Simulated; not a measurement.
# Cu2TmGe2, PBE: a self-consistent calculation at fixed positions

Program: an electronic-structure code (development build), plane waves with its own PAW datasets. The cell is strained, with displaced atoms. It was generated, and needn't be a real material.

## Input

Lengths are in Å, energies in eV and positions fractional. Keys for the starting density, mixing and convergence are left out.

```yaml
crystal:
  lattice:
    - [0.026132, 3.97742, -0.066712]
    - [3.974607, 0.026132, 0.024828]
    - [1.968247, 2.088087, -5.094795]
  atoms:
    - { symbol: Cu, position: [0.374799, 0.39248, 0.238575] }
    - { symbol: Cu, position: [0.621346, 0.622259, 0.754191] }
    - { symbol: Tm, position: [0.978667, 0.041912, 0.984201] }
    - { symbol: Ge, position: [0.742887, 0.230432, 0.513896] }
    - { symbol: Ge, position: [0.238969, 0.763412, 0.496971] }
kpoints:
  mp_grid: { grid: [5, 5, 4], shift: [0.0, 0.5, 0.0] }
magnetization:
  spin_polarized: false
scf:
  occupations: { method: fermi_dirac }
  lower_state_search: "off"
hamiltonian:
  pseudopotentials: { kind: paw }
  xc: pbe
basis:
  ecutwfc: 420
```

## Result

- Free energy: -34752.7540 eV per cell, -6950.5508 eV per atom (its zero depends on the PAW datasets)
- Energy extrapolated to zero smearing: -34752.5532 eV per cell
- Valence electrons: 89
- k-points at the start of the run: 51
- Spin: not polarised

Electrons near each atom are the smooth valence density's integral over a sphere (radii in Å: Cu 1.40, Tm 1.40, Ge 1.40). The spheres may overlap, only waves up to 11 Å⁻¹ are summed, and the values aren't ionic charges.

| Atom | Electrons |
|---|---|
| Cu 1 | 18.89 |
| Cu 2 | 19.03 |
| Tm 3 | 20.88 |
| Ge 4 | 13.23 |
| Ge 5 | 13.22 |

Long-wave Fourier components of the smooth valence density, as the integral over the cell of the density times exp(-iG·r), in electrons:

| h k l | d, Å | Re | Im |
|---|---|---|---|
| 0 0 1 | 5.071 | -2.72 | 2.81 |
| 1 0 1 | 3.745 | -7.58 | 3.25 |
| 0 1 0 | 3.716 | -4.59 | -3.45 |
| 0 1 1 | 3.684 | -5.85 | -2.33 |
| 1 0 0 | 3.659 | -5.01 | 2.08 |
| 1 1 1 | 2.830 | 24.8 | -1.58 |
| 1 -1 0 | 2.792 | 23.5 | 6.78 |
| 1 0 2 | 2.620 | 33.3 | 5.72 |
| 0 1 -1 | 2.592 | 27.5 | -6.43 |
| 0 1 2 | 2.559 | 32.5 | -0.92 |
| 0 0 2 | 2.536 | 4.57 | 0.41 |
| 1 0 -1 | 2.533 | 32.6 | 0.35 |
| 1 1 2 | 2.487 | 31.7 | 1.12 |
| 1 -1 1 | 2.480 | 31.8 | 6.92 |

This state isn't known to be the ground state. Spin polarisation was switched off, and a magnetic state may lie much lower.
